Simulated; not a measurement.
# Th2Rh4, HSE06: a self-consistent calculation at fixed positions

Program: an electronic-structure code (development build), plane waves with its own PAW datasets. The cell is a known structure type with other elements put in, at an estimated volume. It was generated, and needn't be a real material.

## Input

Lengths are in Å, energies in eV and positions fractional. Keys for the starting density, mixing and convergence are left out.

```yaml
crystal:
  lattice:
    - [0.0, 3.862474, 3.862474]
    - [3.862474, 0.0, 3.862474]
    - [3.862474, 3.862474, 0.0]
  atoms:
    - { symbol: Th, position: [0.0, 0.0, 0.0] }
    - { symbol: Th, position: [0.25, 0.25, 0.25] }
    - { symbol: Rh, position: [0.625, 0.625, 0.625] }
    - { symbol: Rh, position: [0.125, 0.625, 0.625] }
    - { symbol: Rh, position: [0.625, 0.625, 0.125] }
    - { symbol: Rh, position: [0.625, 0.125, 0.625] }
kpoints:
  mp_grid: { grid: [2, 2, 2], shift: [0, 0, 0] }
magnetization:
  spin_polarized: false
scf:
  occupations: { method: fermi_dirac }
hamiltonian:
  pseudopotentials: { kind: paw }
  xc: hse06
basis:
  ecutwfc: 420
```

## Result

The hybrid ran on the mesh above. Its free energy and density were then corrected to a 4×4×4 mesh, by adding the change that a PBE run showed between the two meshes.

- Free energy: -52096.0179 eV per cell, -8682.6697 eV per atom (its zero depends on the PAW datasets)
- Valence electrons: 92
- k-points at the start of the run: 3
- Spin: not polarised

Electrons near each atom are the smooth valence density's integral over a sphere (radii in Å: Th 1.40, Rh 1.40). The spheres may overlap, only waves up to 11 Å⁻¹ are summed, and the values aren't ionic charges.

| Atom | Electrons |
|---|---|
| Th 1 | 8.56 |
| Th 2 | 8.56 |
| Rh 3 | 16.37 |
| Rh 4 | 16.37 |
| Rh 5 | 16.37 |
| Rh 6 | 16.37 |

Long-wave Fourier components of the smooth valence density, as the integral over the cell of the density times exp(-iG·r), in electrons:

| h k l | d, Å | Re | Im |
|---|---|---|---|
| 0 1 0 | 4.460 | -12.5 | 12.5 |
| 1 0 0 | 4.460 | -12.5 | 12.5 |
| 0 0 1 | 4.460 | -12.5 | 12.5 |
| 1 1 1 | 4.460 | -12.5 | -12.5 |
| 1 -1 0 | 2.731 | 5.94 | 0.00 |
| 0 1 -1 | 2.731 | 5.94 | 0.00 |
| 1 0 -1 | 2.731 | 5.94 | 0.00 |
| 1 2 1 | 2.731 | 5.94 | 0.00 |
| 2 1 1 | 2.731 | 5.94 | 0.00 |
| 1 1 2 | 2.731 | 5.94 | 0.00 |
| 0 2 1 | 2.329 | 13.6 | 13.6 |
| 1 1 -1 | 2.329 | 13.6 | -13.6 |
| 1 2 0 | 2.329 | 13.6 | 13.6 |
| 2 0 1 | 2.329 | 13.6 | 13.6 |

This state isn't known to be the ground state.
